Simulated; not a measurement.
# Br6Ti2Cs2, PBE: a self-consistent calculation at fixed positions

Program: an electronic-structure code (development build), plane waves with its own PAW datasets. The cell matches entry 8103963 of the Crystallography Open Database, at 1.024 times its volume per atom.

## Input

Lengths are in Å, energies in eV and positions fractional. Keys for the starting density, mixing and convergence are left out.

```yaml
crystal:
  lattice:
    - [3.858751, 6.683552, 0.0]
    - [-3.858751, 6.683552, 0.0]
    - [0.0, 0.0, 6.408067]
  atoms:
    - { symbol: Br, position: [0.163, 0.163, 0.25] }
    - { symbol: Br, position: [0.837, 0.326, 0.75] }
    - { symbol: Br, position: [0.674, 0.163, 0.25] }
    - { symbol: Br, position: [0.837, 0.837, 0.75] }
    - { symbol: Br, position: [0.163, 0.674, 0.25] }
    - { symbol: Br, position: [0.326, 0.837, 0.75] }
    - { symbol: Ti, position: [0.0, 0.0, 0.0] }
    - { symbol: Ti, position: [0.0, 0.0, 0.5] }
    - { symbol: Cs, position: [0.3333, 0.3334, 0.75] }
    - { symbol: Cs, position: [0.6666, 0.6667, 0.25] }
kpoints:
  mp_grid: { grid: [3, 3, 3], shift: [0.0, 0.0, 0.5] }
magnetization:
  spin_polarized: false
scf:
  occupations: { method: fermi_dirac }
  lower_state_search: "off"
hamiltonian:
  pseudopotentials: { kind: paw }
  xc: pbe
basis:
  ecutwfc: 420
```

## Result

- Free energy: -33053.4708 eV per cell, -3305.3471 eV per atom (its zero depends on the PAW datasets)
- Energy extrapolated to zero smearing: -33053.2259 eV per cell
- Valence electrons: 84
- k-points at the start of the run: 8
- Spin: not polarised

Electrons near each atom are the smooth valence density's integral over a sphere (radii in Å: Br 1.40, Ti 1.40, Cs 1.40). The spheres may overlap, only waves up to 11 Å⁻¹ are summed, and the values aren't ionic charges.

| Atom | Electrons |
|---|---|
| Br 1 | 6.11 |
| Br 2 | 6.11 |
| Br 3 | 6.11 |
| Br 4 | 6.11 |
| Br 5 | 6.11 |
| Br 6 | 6.11 |
| Ti 7 | 10.71 |
| Ti 8 | 10.71 |
| Cs 9 | 6.68 |
| Cs 10 | 6.68 |

Long-wave Fourier components of the smooth valence density, as its integral over the cell times exp(-iG·r), in electrons:

| h k l | d, Å | Re | Im |
|---|---|---|---|
| 0 1 0 | 6.684 | 21.1 | 0.00 |
| 1 0 0 | 6.684 | 21.1 | 0.00 |
| 1 1 0 | 6.684 | 21.1 | 0.00 |
| 0 1 1 | 4.625 | 1.35 | 0.00 |
| 0 1 -1 | 4.625 | -1.35 | 0.00 |
| 1 0 1 | 4.625 | 1.35 | 0.00 |
| 1 0 -1 | 4.625 | -1.35 | 0.00 |
| 1 1 1 | 4.625 | -1.36 | 0.00 |
| 1 1 -1 | 4.625 | 1.36 | 0.00 |
| 1 -1 0 | 3.859 | 17.8 | 0.01 |
| 1 2 0 | 3.859 | 17.8 | 0.00 |
| 2 1 0 | 3.859 | 17.8 | 0.00 |
| 0 2 0 | 3.342 | 1.90 | 0.00 |
| 2 0 0 | 3.342 | 1.90 | 0.00 |

This state isn't known to be the ground state.
